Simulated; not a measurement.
# YbS2Cs, PBEsol with spin-orbit coupling: a self-consistent calculation at fixed positions

Program: an electronic-structure code (development build), plane waves with its own PAW datasets. The cell is a known structure type with other elements put in, then strained and with its atoms displaced. It was generated, and needn't be a real material.

## Input

Lengths are in Å, energies in eV and positions fractional. Keys for the starting density, mixing and convergence are left out.

```yaml
crystal:
  lattice:
    - [2.072787, 3.6058, 0.079075]
    - [-2.003813, 3.565978, 0.058307]
    - [0.016413, -2.240099, 7.69461]
  atoms:
    - { symbol: Yb, position: [0.494526, 0.481737, 0.494493], spin: 1, spin_axis: [0.49828, 0.86681, 0.01901] }
    - { symbol: S, position: [0.260512, 0.266697, 0.706898] }
    - { symbol: S, position: [0.758146, 0.831563, 0.325785] }
    - { symbol: Cs, position: [0.03343, 0.966334, 0.007986] }
kpoints:
  mp_grid: { grid: [5, 5, 3], shift: [0.5, 0.0, 0.5] }
magnetization:
  noncollinear: true
  spin_orbit: true
scf:
  occupations: { method: fermi_dirac }
hamiltonian:
  pseudopotentials: { kind: paw_fr }
  xc: pbesol
basis:
  ecutwfc: 420
```

## Result

- Free energy: -21058.1104 eV per cell, -5264.5276 eV per atom (its zero depends on the PAW datasets)
- Energy extrapolated to zero smearing: -21058.0014 eV per cell
- Valence electrons: 45
- k-points at the start of the run: 75
- Spin: spinor wavefunctions
- Total spin moment of the cell: about (0.0, 0.3, -0.1) μB

Electrons near each atom are the smooth valence density's integral over a sphere (radii in Å: Yb 1.40, S 1.32, Cs 1.40). The spheres may overlap, only waves up to 11 Å⁻¹ are summed, and the values aren't ionic charges. The spin moments are the program's own, under a smooth weight round each atom that overlaps its neighbours', so an atom can show some of a neighbour's spin and they needn't add up to the total.

| Atom | Electrons | Spin moment (x, y, z), μB |
|---|---|---|
| Yb 1 | 21.97 | -0.01, 0.19, -0.10 |
| S 2 | 5.27 | 0.00, 0.02, -0.01 |
| S 3 | 5.39 | 0.00, 0.02, -0.01 |
| Cs 4 | 6.71 | 0.00, 0.00, 0.00 |

Long-wave Fourier components of the smooth valence density, as its integral over the cell times exp(-iG·r), in electrons:

| h k l | d, Å | Re | Im |
|---|---|---|---|
| 0 0 1 | 7.736 | -18.8 | -0.70 |
| 0 0 2 | 3.868 | 17.5 | 1.97 |
| 1 0 0 | 3.546 | -13.9 | -1.43 |
| 1 1 -1 | 3.521 | -12.5 | -2.19 |
| 0 1 0 | 3.480 | -12.4 | -1.63 |
| 1 1 0 | 3.462 | 15.2 | 5.01 |
| 1 0 -1 | 3.388 | 15.1 | -0.86 |
| 0 1 -1 | 3.354 | 14.7 | 3.66 |
| 1 0 1 | 3.080 | 24.8 | -0.53 |
| 0 1 1 | 3.020 | 23.3 | 1.08 |
| 1 1 -2 | 2.998 | 23.7 | 0.89 |
| 1 1 1 | 2.891 | -10.6 | -4.32 |
| 1 0 -2 | 2.794 | -9.94 | 0.73 |
| 0 1 -2 | 2.788 | -10.8 | -0.22 |

This state isn't known to be the ground state.
